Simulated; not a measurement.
# Mg2F4, r2SCAN0: a self-consistent calculation at fixed positions

Program: an electronic-structure code (development build), plane waves with its own PAW datasets. The cell matches entry 9009075 of the Crystallography Open Database, at 1.019 times its volume per atom.

## Input

Lengths are in Å, energies in eV and positions fractional. Keys for the starting density, mixing and convergence are left out.

```yaml
crystal:
  lattice:
    - [4.65180611, 0.0, 0.0]
    - [0.0, 4.65180611, 0.0]
    - [0.0, 0.0, 3.07101714]
  atoms:
    - { symbol: Mg, position: [0.0, 0.0, 0.0] }
    - { symbol: Mg, position: [0.5, 0.5, 0.5] }
    - { symbol: F, position: [0.303, 0.303, 0.0] }
    - { symbol: F, position: [0.197, 0.803, 0.5] }
    - { symbol: F, position: [0.697, 0.697, 0.0] }
    - { symbol: F, position: [0.803, 0.197, 0.5] }
kpoints:
  mp_grid: { grid: [2, 2, 4], shift: [0, 0, 0] }
magnetization:
  spin_polarized: false
scf:
  occupations: { method: fermi_dirac }
hamiltonian:
  pseudopotentials: { kind: paw }
  xc: r2scan0
basis:
  ecutwfc: 500
```

## Result

The hybrid ran on the mesh above. Its free energy and density were then corrected to a 4×4×6 mesh, by adding the change that an r2SCAN run showed between the two meshes.

- Free energy: -7101.2700 eV per cell, -1183.5450 eV per atom (its zero depends on the PAW datasets)
- Valence electrons: 48
- k-points at the start of the run: 9
- Spin: not polarised

Electrons near each atom are the smooth valence density's integral over a sphere (radii in Å: Mg 1.40, F 0.96). The spheres may overlap, only waves up to 11 Å⁻¹ are summed, and the values aren't ionic charges.

| Atom | Electrons |
|---|---|
| Mg 1 | 9.75 |
| Mg 2 | 9.75 |
| F 3 | 6.82 |
| F 4 | 6.82 |
| F 5 | 6.82 |
| F 6 | 6.82 |

Long-wave Fourier components of the smooth valence density, as its integral over the cell times exp(-iG·r), in electrons:

| h k l | d, Å | Re | Im |
|---|---|---|---|
| 1 1 0 | 3.289 | 17.1 | 0.00 |
| 1 -1 0 | 3.289 | 17.1 | 0.00 |
| 0 1 1 | 2.563 | 6.59 | 0.00 |
| 0 1 -1 | 2.563 | 6.59 | 0.00 |
| 1 0 1 | 2.563 | 6.59 | 0.00 |
| 1 0 -1 | 2.563 | 6.59 | 0.00 |
| 0 2 0 | 2.326 | -2.05 | 0.00 |
| 2 0 0 | 2.326 | -2.05 | 0.00 |
| 1 1 1 | 2.245 | -16.3 | 0.00 |
| 1 1 -1 | 2.245 | -16.3 | 0.00 |
| 1 -1 1 | 2.245 | 16.3 | 0.00 |
| 1 -1 -1 | 2.245 | 16.3 | 0.00 |
| 1 2 0 | 2.080 | 9.85 | 0.00 |
| 1 -2 0 | 2.080 | -9.85 | 0.00 |

This state isn't known to be the ground state.
